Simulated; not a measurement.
# LaFeO3, HSE06: a self-consistent calculation at fixed positions

Program: an electronic-structure code (development build), plane waves with its own PAW datasets. The cell is a known structure type with other elements put in, at an estimated volume. It was generated, and needn't be a real material.

## Input

Lengths are in Å, energies in eV and positions fractional. Keys for the starting density, mixing and convergence are left out.

```yaml
crystal:
  lattice:
    - [3.823625, 0.0, 0.0]
    - [0.0, 3.823625, 0.0]
    - [0.0, 0.0, 3.823625]
  atoms:
    - { symbol: La, position: [0.0, 0.0, 0.0] }
    - { symbol: Fe, position: [0.5, 0.5, 0.5], spin: 4.0 }
    - { symbol: O, position: [0.5, 0.5, 0.0] }
    - { symbol: O, position: [0.0, 0.5, 0.5] }
    - { symbol: O, position: [0.5, 0.0, 0.5] }
kpoints:
  mp_grid: { grid: [5, 5, 5], shift: [0, 0, 0] }
magnetization:
  spin_polarized: true
scf:
  occupations: { method: fermi_dirac, width: 0.1161 }
hamiltonian:
  pseudopotentials: { kind: paw }
  xc: hse06
basis:
  ecutwfc: 420
```

## Result

- Free energy: -12440.3420 eV per cell, -2488.0684 eV per atom (its zero depends on the PAW datasets)
- Energy extrapolated to zero smearing: -12440.3412 eV per cell
- Valence electrons: 45
- k-points at the start of the run: 10
- Spin: collinear
- Total spin moment of the cell: about 5.0 μB

Electrons near each atom are the smooth valence density's integral over a sphere (radii in Å: La 1.40, Fe 1.40, O 0.95). The spheres may overlap, only waves up to 11 Å⁻¹ are summed, and the values aren't ionic charges. The spin moments are the program's own, from other spheres that don't overlap.

| Atom | Electrons | Spin moment, μB |
|---|---|---|
| La 1 | 8.08 | -0.01 |
| Fe 2 | 16.79 | 3.98 |
| O 3 | 5.83 | 0.21 |
| O 4 | 5.83 | 0.21 |
| O 5 | 5.83 | 0.21 |

Long-wave Fourier components of the smooth valence density, as its integral over the cell times exp(-iG·r), in electrons:

| h k l | d, Å | Re | Im |
|---|---|---|---|
| 0 0 1 | 3.824 | -12.1 | 0.00 |
| 0 1 0 | 3.824 | -12.1 | 0.00 |
| 1 0 0 | 3.824 | -12.1 | 0.00 |
| 0 1 1 | 2.704 | 9.54 | 0.00 |
| 0 1 -1 | 2.704 | 9.54 | 0.00 |
| 1 0 1 | 2.704 | 9.54 | 0.00 |
| 1 0 -1 | 2.704 | 9.54 | 0.00 |
| 1 1 0 | 2.704 | 9.54 | 0.00 |
| 1 -1 0 | 2.704 | 9.54 | 0.00 |
| 1 1 1 | 2.208 | 3.37 | 0.00 |
| 1 1 -1 | 2.208 | 3.37 | 0.00 |
| 1 -1 1 | 2.208 | 3.37 | 0.00 |
| 1 -1 -1 | 2.208 | 3.37 | 0.00 |
| 0 0 2 | 1.912 | 17.7 | 0.00 |

This state isn't known to be the ground state. A hybrid can settle in a wrong state on a partly filled d or f shell, so these values are doubtful.
